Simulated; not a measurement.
# Co3B2Y, a composed functional: a self-consistent calculation at fixed positions

Program: an electronic-structure code (development build), plane waves with its own PAW datasets. The cell is a known structure type with other elements put in, at an estimated volume. It was generated, and needn't be a real material.

## Input

Lengths are in Å, energies in eV and positions fractional. Keys for the starting density, mixing and convergence are left out.

```yaml
crystal:
  lattice:
    - [5.142808, 0.0, 0.0]
    - [-2.571404, 4.453804, 0.0]
    - [0.0, 0.0, 3.051162]
  atoms:
    - { symbol: Co, position: [0.5, 0.0, 0.5] }
    - { symbol: Co, position: [0.5, 0.5, 0.5] }
    - { symbol: Co, position: [0.0, 0.5, 0.5] }
    - { symbol: B, position: [0.3333, 0.6667, 0.0] }
    - { symbol: B, position: [0.6666, 0.3333, 0.0] }
    - { symbol: "Y", position: [0.0, 0.0, 0.0] }
kpoints:
  mp_grid: { grid: [4, 4, 6], shift: [0.0, 0.0, 0.0] }
magnetization:
  spin_polarized: false
scf:
  occupations: { method: fermi_dirac }
  lower_state_search: "off"
hamiltonian:
  pseudopotentials: { kind: paw }
  xc: { exchange: rpw86, correlation: vwn5 }
basis:
  ecutwfc: 420
```

## Result

- Free energy: -19803.8082 eV per cell, -3300.6347 eV per atom (its zero depends on the PAW datasets)
- Energy extrapolated to zero smearing: -19803.7522 eV per cell
- Valence electrons: 68
- k-points at the start of the run: 28
- Spin: not polarised

Electrons near each atom are the smooth valence density's integral over a sphere (radii in Å: Co 1.39, B 1.15, Y 1.40). The spheres may overlap, only waves up to 11 Å⁻¹ are summed, and the values aren't ionic charges.

| Atom | Electrons |
|---|---|
| Co 1 | 17.19 |
| Co 2 | 17.19 |
| Co 3 | 17.19 |
| B 4 | 2.91 |
| B 5 | 2.91 |
| Y 6 | 9.03 |

Long-wave Fourier components of the smooth valence density, as its integral over the cell times exp(-iG·r), in electrons:

| h k l | d, Å | Re | Im |
|---|---|---|---|
| 0 1 0 | 4.454 | -9.31 | 0.00 |
| 1 0 0 | 4.454 | -9.32 | 0.00 |
| 1 -1 0 | 4.454 | -9.32 | 0.00 |
| 0 0 1 | 3.051 | -30.0 | 0.00 |
| 1 1 0 | 2.571 | -5.23 | 0.00 |
| 1 -2 0 | 2.571 | -5.23 | 0.00 |
| 2 -1 0 | 2.571 | -5.23 | 0.00 |
| 0 1 1 | 2.517 | 14.6 | 0.00 |
| 0 1 -1 | 2.517 | 14.6 | 0.00 |
| 1 0 1 | 2.517 | 14.6 | 0.00 |
| 1 0 -1 | 2.517 | 14.6 | 0.00 |
| 1 -1 1 | 2.517 | 14.6 | 0.00 |
| 1 -1 -1 | 2.517 | 14.6 | 0.00 |
| 0 2 0 | 2.227 | 34.0 | 0.00 |

This state isn't known to be the ground state.
